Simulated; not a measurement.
# Rb2Br2Cl8, a composed functional +U: a self-consistent calculation at fixed positions

Program: an electronic-structure code (development build), plane waves with its own PAW datasets. The cell is a known structure type with other elements put in, then strained and with its atoms displaced. It was generated, and needn't be a real material.

## Input

Lengths are in Å, energies in eV and positions fractional. Keys for the starting density, mixing and convergence are left out.

```yaml
crystal:
  lattice:
    - [5.410927, 0.001307, 0.005433]
    - [-0.010278, 8.236606, 0.012451]
    - [-0.33239, 0.025431, 9.31438]
  atoms:
    - { symbol: Rb, position: [0.58055, 0.086816, 0.610717] }
    - { symbol: Rb, position: [0.578774, 0.961116, 0.105655] }
    - { symbol: Br, position: [0.514139, 0.718618, 0.803906] }
    - { symbol: Br, position: [0.478197, 0.272363, 0.312167] }
    - { symbol: Cl, position: [0.083209, 0.472215, 0.146612] }
    - { symbol: Cl, position: [0.19131, 0.938136, 0.848282] }
    - { symbol: Cl, position: [0.807759, 0.569989, 0.020106] }
    - { symbol: Cl, position: [0.127146, 0.488832, 0.659798] }
    - { symbol: Cl, position: [0.814962, 0.394745, 0.511839] }
    - { symbol: Cl, position: [0.196234, 0.070668, 0.34561] }
    - { symbol: Cl, position: [0.91839, 0.865073, 0.397509] }
    - { symbol: Cl, position: [0.885232, 0.106164, 0.885309] }
kpoints:
  mp_grid: { grid: [4, 3, 2], shift: [0.5, 0.0, 0.0] }
magnetization:
  spin_polarized: false
scf:
  occupations: { method: fermi_dirac }
  lower_state_search: "off"
hamiltonian:
  pseudopotentials: { kind: paw }
  xc: { exchange: r2scan, correlation: pbe }
  hubbard:
    projectors: all-electron-ortho-atomic
    sites: [{ species: Br, l: p, u_eff: 7.97 }]
basis:
  ecutwfc: 500
```

## Result

- Free energy: -20812.6053 eV per cell, -1734.3838 eV per atom (its zero depends on the PAW datasets)
- Energy extrapolated to zero smearing: -20812.6052 eV per cell
- Valence electrons: 88
- k-points at the start of the run: 12
- Spin: not polarised

Electrons near each atom are the smooth valence density's integral over a sphere (radii in Å: Rb 1.40, Br 1.40, Cl 1.28). The spheres may overlap, only waves up to 11 Å⁻¹ are summed, and the values aren't ionic charges.

| Atom | Electrons |
|---|---|
| Rb 1 | 7.50 |
| Rb 2 | 7.49 |
| Br 3 | 6.17 |
| Br 4 | 6.24 |
| Cl 5 | 6.21 |
| Cl 6 | 6.11 |
| Cl 7 | 6.21 |
| Cl 8 | 6.00 |
| Cl 9 | 6.05 |
| Cl 10 | 6.18 |
| Cl 11 | 6.16 |
| Cl 12 | 6.21 |

Eigenvalues of the Hubbard occupation matrices (for one spin):

- Br 3 4p: 0.82 0.97 0.98
- Br 4 4p: 0.73 0.96 0.99

Long-wave Fourier components of the smooth valence density, as its integral over the cell times exp(-iG·r), in electrons:

| h k l | d, Å | Re | Im |
|---|---|---|---|
| 0 0 1 | 9.315 | -0.05 | 0.65 |
| 0 1 0 | 8.236 | 9.48 | -4.29 |
| 0 1 1 | 6.183 | -5.79 | 10.3 |
| 0 1 -1 | 6.157 | 6.06 | 10.2 |
| 1 0 0 | 5.408 | 3.55 | 5.88 |
| 1 0 -1 | 4.749 | 0.69 | 2.38 |
| 0 0 2 | 4.657 | 0.41 | 2.64 |
| 1 0 1 | 4.608 | -0.63 | 0.42 |
| 1 -1 0 | 4.522 | -9.92 | -1.60 |
| 1 1 0 | 4.519 | -10.3 | 0.17 |
| 1 -1 -1 | 4.119 | 9.57 | 13.7 |
| 0 2 0 | 4.118 | 19.6 | 0.15 |
| 1 1 -1 | 4.109 | -8.63 | -16.8 |
| 0 1 2 | 4.061 | -5.53 | 13.9 |

This state isn't known to be the ground state.
